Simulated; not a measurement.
# F6CuSn, revPBE: a self-consistent calculation at fixed positions

Program: an electronic-structure code (development build), plane waves with its own PAW datasets. The cell is strained, with displaced atoms. It was generated, and needn't be a real material.

## Input

Lengths are in Å, energies in eV and positions fractional. Keys for the starting density, mixing and convergence are left out.

```yaml
crystal:
  lattice:
    - [2.524832, 4.561434, 0.023941]
    - [-2.569363, 4.587144, 0.095231]
    - [-2.618537, 1.5994, 4.505704]
  atoms:
    - { symbol: F, position: [0.433568, 0.548539, 0.25334] }
    - { symbol: F, position: [0.991451, 0.185174, 0.247453] }
    - { symbol: F, position: [0.814806, 0.787836, 0.258847] }
    - { symbol: F, position: [0.577587, 0.451908, 0.746833] }
    - { symbol: F, position: [0.960873, 0.832487, 0.771625] }
    - { symbol: F, position: [0.189548, 0.22629, 0.757775] }
    - { symbol: Cu, position: [0.516116, 0.988776, 0.521304] }
    - { symbol: Sn, position: [0.006302, 0.982825, 0.007659] }
kpoints:
  mp_grid: { grid: [4, 5, 4], shift: [0.5, 0.0, 0.0] }
magnetization:
  spin_polarized: false
scf:
  occupations: { method: fermi_dirac }
  lower_state_search: "off"
hamiltonian:
  pseudopotentials: { kind: paw }
  xc: revpbe
basis:
  ecutwfc: 420
```

## Result

- Free energy: -17516.0790 eV per cell, -2189.5099 eV per atom (its zero depends on the PAW datasets)
- Energy extrapolated to zero smearing: -17515.9634 eV per cell
- Valence electrons: 75
- k-points at the start of the run: 40
- Spin: not polarised

Electrons near each atom are the smooth valence density's integral over a sphere (radii in Å: F 0.96, Cu 1.40, Sn 1.40). The spheres may overlap, only waves up to 11 Å⁻¹ are summed, and the values aren't ionic charges.

| Atom | Electrons |
|---|---|
| F 1 | 6.72 |
| F 2 | 6.67 |
| F 3 | 6.76 |
| F 4 | 6.71 |
| F 5 | 6.75 |
| F 6 | 6.71 |
| Cu 7 | 17.67 |
| Sn 8 | 13.25 |

Long-wave Fourier components of the smooth valence density, as its integral over the cell times exp(-iG·r), in electrons:

| h k l | d, Å | Re | Im |
|---|---|---|---|
| 0 0 1 | 4.448 | -5.25 | 1.62 |
| 1 1 0 | 4.291 | 0.35 | 1.74 |
| 0 1 1 | 4.285 | -0.54 | 1.64 |
| 1 0 0 | 4.191 | -0.17 | 3.42 |
| 1 1 1 | 3.820 | 22.1 | -3.56 |
| 1 0 -1 | 3.711 | 21.1 | 0.43 |
| 0 1 0 | 3.649 | 20.7 | 1.68 |
| 0 1 2 | 2.723 | 22.7 | -1.31 |
| 1 1 -1 | 2.661 | 23.1 | 3.84 |
| 1 0 1 | 2.650 | 25.3 | -4.29 |
| 1 2 1 | 2.627 | 7.35 | 0.82 |
| 2 1 0 | 2.605 | 6.52 | 0.26 |
| 1 -1 -1 | 2.546 | 7.59 | -2.89 |
| 1 1 2 | 2.332 | -12.0 | 2.75 |

This state isn't known to be the ground state.
